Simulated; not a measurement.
# Cs2RuCl6Na, PBE: a self-consistent calculation at fixed positions

Program: an electronic-structure code (development build), plane waves with its own PAW datasets. The cell is a known structure type with other elements put in, then strained and with its atoms displaced. It was generated, and needn't be a real material.

## Input

Lengths are in Å, energies in eV and positions fractional. Keys for the starting density, mixing and convergence are left out.

```yaml
crystal:
  lattice:
    - [0.100573, 5.002092, 5.075834]
    - [4.95435, 0.046117, 5.13029]
    - [5.027487, 5.129685, -0.02702]
  atoms:
    - { symbol: Cs, position: [0.753249, 0.718725, 0.734679] }
    - { symbol: Cs, position: [0.227044, 0.2311, 0.274584] }
    - { symbol: Ru, position: [0.012083, 0.995023, 0.999416] }
    - { symbol: Cl, position: [0.769141, 0.739222, 0.255331] }
    - { symbol: Cl, position: [0.242858, 0.219945, 0.770091] }
    - { symbol: Cl, position: [0.16458, 0.800857, 0.795052] }
    - { symbol: Cl, position: [0.784941, 0.206284, 0.234339] }
    - { symbol: Cl, position: [0.780171, 0.242719, 0.728919] }
    - { symbol: Cl, position: [0.229226, 0.819532, 0.175672] }
    - { symbol: Na, position: [0.484117, 0.516207, 0.508881] }
kpoints:
  mp_grid: { grid: [3, 3, 3], shift: [0.0, 0.5, 0.0] }
magnetization:
  spin_polarized: false
scf:
  occupations: { method: fermi_dirac, width: 0.1396 }
  lower_state_search: "off"
hamiltonian:
  pseudopotentials: { kind: paw }
  xc: pbe
basis:
  ecutwfc: 420
```

## Result

- Free energy: -25194.5039 eV per cell, -2519.4504 eV per atom (its zero depends on the PAW datasets)
- Energy extrapolated to zero smearing: -25194.3339 eV per cell
- Valence electrons: 85
- k-points at the start of the run: 14
- Spin: not polarised

Electrons near each atom are the smooth valence density's integral over a sphere (radii in Å: Cs 1.40, Ru 1.40, Cl 1.28, Na 1.40). The spheres may overlap, only waves up to 11 Å⁻¹ are summed, and the values aren't ionic charges.

| Atom | Electrons |
|---|---|
| Cs 1 | 6.70 |
| Cs 2 | 6.71 |
| Ru 3 | 16.04 |
| Cl 4 | 6.24 |
| Cl 5 | 6.29 |
| Cl 6 | 6.60 |
| Cl 7 | 6.37 |
| Cl 8 | 6.27 |
| Cl 9 | 6.63 |
| Na 10 | 8.28 |

Long-wave Fourier components of the smooth valence density, as its integral over the cell times exp(-iG·r), in electrons:

| h k l | d, Å | Re | Im |
|---|---|---|---|
| 0 0 1 | 5.898 | 8.77 | 0.89 |
| 1 1 1 | 5.858 | 10.2 | 0.34 |
| 0 1 0 | 5.782 | 12.1 | 0.52 |
| 1 0 0 | 5.700 | 13.8 | -1.00 |
| 1 1 0 | 5.116 | 20.1 | -5.19 |
| 1 0 1 | 5.040 | 20.7 | -4.43 |
| 0 1 1 | 4.938 | 21.5 | 0.57 |
| 0 1 -1 | 3.620 | 19.1 | 4.18 |
| 1 1 2 | 3.591 | 18.3 | -3.28 |
| 1 2 1 | 3.564 | 17.4 | -0.91 |
| 2 1 1 | 3.562 | 16.9 | 2.45 |
| 1 0 -1 | 3.543 | 18.1 | -4.04 |
| 1 -1 0 | 3.467 | 19.2 | -4.39 |
| 1 1 -1 | 3.090 | 6.28 | -1.30 |

This state isn't known to be the ground state.
